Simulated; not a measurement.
# Mo9HB4Si2, r2SCAN: a self-consistent calculation at fixed positions

Program: an electronic-structure code (development build), plane waves with its own PAW datasets. The cell is a crystal's, with a point defect. It was generated, and needn't be a real material.

## Input

Lengths are in Å, energies in eV and positions fractional. Keys for the starting density, mixing and convergence are left out.

```yaml
crystal:
  lattice:
    - [-8.9e-05, 5.874406, 5.0e-06]
    - [5.876019, -8.9e-05, 3.8e-05]
    - [2.93793, 2.937154, -5.401596]
  atoms:
    - { symbol: Mo, position: [0.786035, 0.24673, 0.758732] }
    - { symbol: Mo, position: [0.277947, 0.458375, 0.743166] }
    - { symbol: Mo, position: [0.477299, 0.979381, 0.695108] }
    - { symbol: Mo, position: [0.968226, 0.803062, 0.728133] }
    - { symbol: Mo, position: [0.701604, 0.490413, 0.292641] }
    - { symbol: Mo, position: [0.175399, 0.725185, 0.290254] }
    - { symbol: H, position: [0.060068, 0.214703, 0.250484] }
    - { symbol: Mo, position: [0.496208, 0.018781, 0.306321] }
    - { symbol: Mo, position: [0.988662, 0.027147, 0.000102] }
    - { symbol: Mo, position: [0.521457, 0.508881, 0.981417] }
    - { symbol: B, position: [0.895374, 0.406158, 0.981749] }
    - { symbol: B, position: [0.392404, 0.1186, 0.990374] }
    - { symbol: B, position: [0.125362, 0.624314, 0.016272] }
    - { symbol: B, position: [0.627742, 0.888389, 0.9977] }
    - { symbol: Si, position: [0.259849, 0.257899, 0.505227] }
    - { symbol: Si, position: [0.720849, 0.77487, 0.49305] }
kpoints:
  mp_grid: { grid: [4, 4, 4], shift: [0.0, 0.0, 0.0] }
magnetization:
  spin_polarized: false
scf:
  occupations: { method: fermi_dirac }
  lower_state_search: "off"
hamiltonian:
  pseudopotentials: { kind: paw }
  xc: r2scan
basis:
  ecutwfc: 500
```

## Result

- Free energy: -46625.9813 eV per cell, -2914.1238 eV per atom (its zero depends on the PAW datasets)
- Energy extrapolated to zero smearing: -46625.8720 eV per cell
- Valence electrons: 147
- k-points at the start of the run: 36
- Spin: not polarised

Electrons near each atom are the smooth valence density's integral over a sphere (radii in Å: Mo 1.40, H 0.66, B 1.15, Si 1.40). The spheres may overlap, only waves up to 11 Å⁻¹ are summed, and the values aren't ionic charges.

| Atom | Electrons |
|---|---|
| Mo 1 | 13.51 |
| Mo 2 | 13.31 |
| Mo 3 | 13.30 |
| Mo 4 | 13.12 |
| Mo 5 | 12.95 |
| Mo 6 | 12.96 |
| H 7 | 0.43 |
| Mo 8 | 13.28 |
| Mo 9 | 13.40 |
| Mo 10 | 13.20 |
| B 11 | 3.46 |
| B 12 | 3.36 |
| B 13 | 3.09 |
| B 14 | 3.51 |
| Si 15 | 4.38 |
| Si 16 | 4.36 |

Long-wave Fourier components of the smooth valence density, as its integral over the cell times exp(-iG·r), in electrons:

| h k l | d, Å | Re | Im |
|---|---|---|---|
| 0 0 1 | 5.402 | 11.6 | 12.8 |
| 0 1 0 | 5.162 | 2.70 | 5.15 |
| 0 1 1 | 5.162 | 6.09 | -1.49 |
| 1 0 0 | 5.161 | -8.89 | 2.92 |
| 1 0 1 | 5.161 | 6.10 | 11.2 |
| 1 -1 0 | 4.154 | -7.79 | -8.69 |
| 1 1 1 | 4.154 | 5.63 | -2.69 |
| 1 -1 1 | 3.293 | 3.09 | 10.8 |
| 1 -1 -1 | 3.293 | 29.8 | -1.06 |
| 1 1 0 | 3.293 | 12.1 | 8.08 |
| 1 1 2 | 3.293 | 9.51 | -5.67 |
| 0 1 -1 | 3.070 | -10.9 | -6.85 |
| 0 1 2 | 3.070 | 1.63 | -10.2 |
| 1 0 -1 | 3.070 | 5.34 | -2.93 |

This state isn't known to be the ground state.
